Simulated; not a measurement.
# Co4Ge8Tb4, r2SCAN: a self-consistent calculation at fixed positions

Program: an electronic-structure code (development build), plane waves with its own PAW datasets. The cell is a known structure type with other elements put in, at an estimated volume. It was generated, and needn't be a real material.

## Input

Lengths are in Å, energies in eV and positions fractional. Keys for the starting density, mixing and convergence are left out.

```yaml
crystal:
  lattice:
    - [0.0, 0.0, 8.630627]
    - [4.171476, 0.0, 0.0]
    - [2.085738, 7.807482, -4.315314]
  atoms:
    - { symbol: Co, position: [0.3962, 0.3553, 0.2894] }
    - { symbol: Co, position: [0.1068, 0.6447, 0.7106] }
    - { symbol: Co, position: [0.6038, 0.6447, 0.7106] }
    - { symbol: Co, position: [0.8932, 0.3553, 0.2894] }
    - { symbol: Ge, position: [0.6443, 0.2026, 0.5948] }
    - { symbol: Ge, position: [0.0495, 0.7974, 0.4052] }
    - { symbol: Ge, position: [0.3557, 0.7974, 0.4052] }
    - { symbol: Ge, position: [0.9505, 0.2026, 0.5948] }
    - { symbol: Ge, position: [0.5739, 0.4261, 0.1478] }
    - { symbol: Ge, position: [0.4261, 0.5739, 0.8522] }
    - { symbol: Tb, position: [0.2575, 0.0, 0.0] }
    - { symbol: Tb, position: [0.7425, 0.0, 0.0] }
    - { symbol: Ge, position: [0.0761, 0.4239, 0.1522] }
    - { symbol: Ge, position: [0.9239, 0.5761, 0.8478] }
    - { symbol: Tb, position: [0.7106, 0.7894, 0.4212] }
    - { symbol: Tb, position: [0.2894, 0.2106, 0.5788] }
kpoints:
  mp_grid: { grid: [3, 5, 3], shift: [0.0, 0.0, 0.0] }
magnetization:
  spin_polarized: false
scf:
  occupations: { method: fermi_dirac }
  lower_state_search: standard
hamiltonian:
  pseudopotentials: { kind: paw }
  xc: r2scan
basis:
  ecutwfc: 500
```

## Result

- Free energy: -94763.1277 eV per cell, -5922.6955 eV per atom (its zero depends on the PAW datasets)
- Energy extrapolated to zero smearing: -94762.8749 eV per cell
- Valence electrons: 256
- k-points at the start of the run: 16
- Spin: not polarised

Electrons near each atom are the smooth valence density's integral over a sphere (radii in Å: Co 1.39, Ge 1.40, Tb 1.40). The spheres may overlap, only waves up to 11 Å⁻¹ are summed, and the values aren't ionic charges.

| Atom | Electrons |
|---|---|
| Co 1 | 16.93 |
| Co 2 | 16.93 |
| Co 3 | 16.93 |
| Co 4 | 16.93 |
| Ge 5 | 13.23 |
| Ge 6 | 13.23 |
| Ge 7 | 13.23 |
| Ge 8 | 13.23 |
| Ge 9 | 13.32 |
| Ge 10 | 13.32 |
| Tb 11 | 16.75 |
| Tb 12 | 16.75 |
| Ge 13 | 13.12 |
| Ge 14 | 13.12 |
| Tb 15 | 16.95 |
| Tb 16 | 16.95 |

Long-wave Fourier components of the smooth valence density, as its integral over the cell times exp(-iG·r), in electrons:

| h k l | d, Å | Re | Im |
|---|---|---|---|
| 0 0 1 | 7.808 | -24.4 | 0.00 |
| 1 0 0 | 7.554 | -1.92 | 0.00 |
| 1 0 -1 | 7.554 | -1.92 | 0.00 |
| 1 0 1 | 4.457 | -2.56 | 0.00 |
| 1 0 -2 | 4.457 | -2.56 | 0.00 |
| 2 0 -1 | 4.315 | -28.3 | 0.00 |
| 0 1 0 | 4.030 | -27.3 | 0.00 |
| 0 1 1 | 4.030 | -27.3 | 0.00 |
| 0 0 2 | 3.904 | -4.62 | 0.00 |
| 2 0 0 | 3.777 | 1.07 | 0.00 |
| 2 0 -2 | 3.777 | 1.07 | 0.00 |
| 1 1 0 | 3.756 | -2.80 | 0.00 |
| 1 -1 -1 | 3.756 | -2.80 | 0.00 |
| 1 1 1 | 3.385 | 1.82 | 0.00 |

This state isn't known to be the ground state.
